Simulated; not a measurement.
# PdHg2, PBE +U: a self-consistent calculation at fixed positions

Program: an electronic-structure code (development build), plane waves with its own PAW datasets. The cell is a known structure type with other elements put in, then strained and with its atoms displaced. It was generated, and needn't be a real material.

## Input

Lengths are in Å, energies in eV and positions fractional. Keys for the starting density, mixing and convergence are left out.

```yaml
crystal:
  lattice:
    - [4.467538, 0.035397, -0.051441]
    - [0.035397, 4.636385, -0.034958]
    - [-0.033887, -0.023029, 3.041842]
  atoms:
    - { symbol: Pd, position: [0.015724, 0.977364, 0.961823], spin: 1.0 }
    - { symbol: Hg, position: [0.979786, 0.444109, 0.498461] }
    - { symbol: Hg, position: [0.505725, 0.994108, 0.523044] }
kpoints:
  mp_grid: { grid: [4, 4, 6], shift: [0.0, 0.0, 0.0] }
magnetization:
  spin_polarized: true
scf:
  occupations: { method: fermi_dirac, width: 0.0211 }
hamiltonian:
  pseudopotentials: { kind: paw }
  xc: pbe
  hubbard:
    sites: [{ species: Pd, l: d, u_eff: 2.64 }]
    projectors: all-electron-ortho-atomic
basis:
  ecutwfc: 420
```

## Result

- Free energy: -34599.3116 eV per cell, -11533.1039 eV per atom (its zero depends on the PAW datasets)
- Energy extrapolated to zero smearing: -34599.3097 eV per cell
- Valence electrons: 58
- k-points at the start of the run: 52
- Spin: collinear, with every site's spin moment under 0.01 μB

Electrons near each atom are the smooth valence density's integral over a sphere (radii in Å: Pd 1.40, Hg 1.40). The spheres may overlap, only waves up to 11 Å⁻¹ are summed, and the values aren't ionic charges.

| Atom | Electrons |
|---|---|
| Pd 1 | 17.51 |
| Hg 2 | 18.64 |
| Hg 3 | 18.69 |

Eigenvalues of the Hubbard occupation matrices (spin up; spin down):

- Pd 1 4d: 0.94 0.95 0.96 0.99 0.99; 0.94 0.95 0.96 0.99 0.99

Long-wave Fourier components of the smooth valence density, as its integral over the cell times exp(-iG·r), in electrons:

| h k l | d, Å | Re | Im |
|---|---|---|---|
| 0 1 0 | 4.636 | 15.7 | -2.84 |
| 1 0 0 | 4.466 | 14.5 | 1.13 |
| 1 1 0 | 3.241 | -12.7 | -5.59 |
| 1 -1 0 | 3.192 | -14.0 | 0.96 |
| 0 0 1 | 3.041 | -13.6 | 4.53 |
| 0 1 -1 | 2.560 | 9.57 | 0.65 |
| 1 0 -1 | 2.540 | 9.42 | -3.43 |
| 0 1 1 | 2.526 | 8.60 | 8.59 |
| 1 0 1 | 2.488 | 9.59 | -1.90 |
| 0 2 0 | 2.318 | 25.5 | 9.39 |
| 1 1 -1 | 2.248 | 25.8 | 3.78 |
| 2 0 0 | 2.233 | 26.4 | -0.05 |
| 1 -1 -1 | 2.208 | 25.2 | -5.36 |
| 1 -1 1 | 2.195 | 25.9 | -3.81 |

This state isn't known to be the ground state.
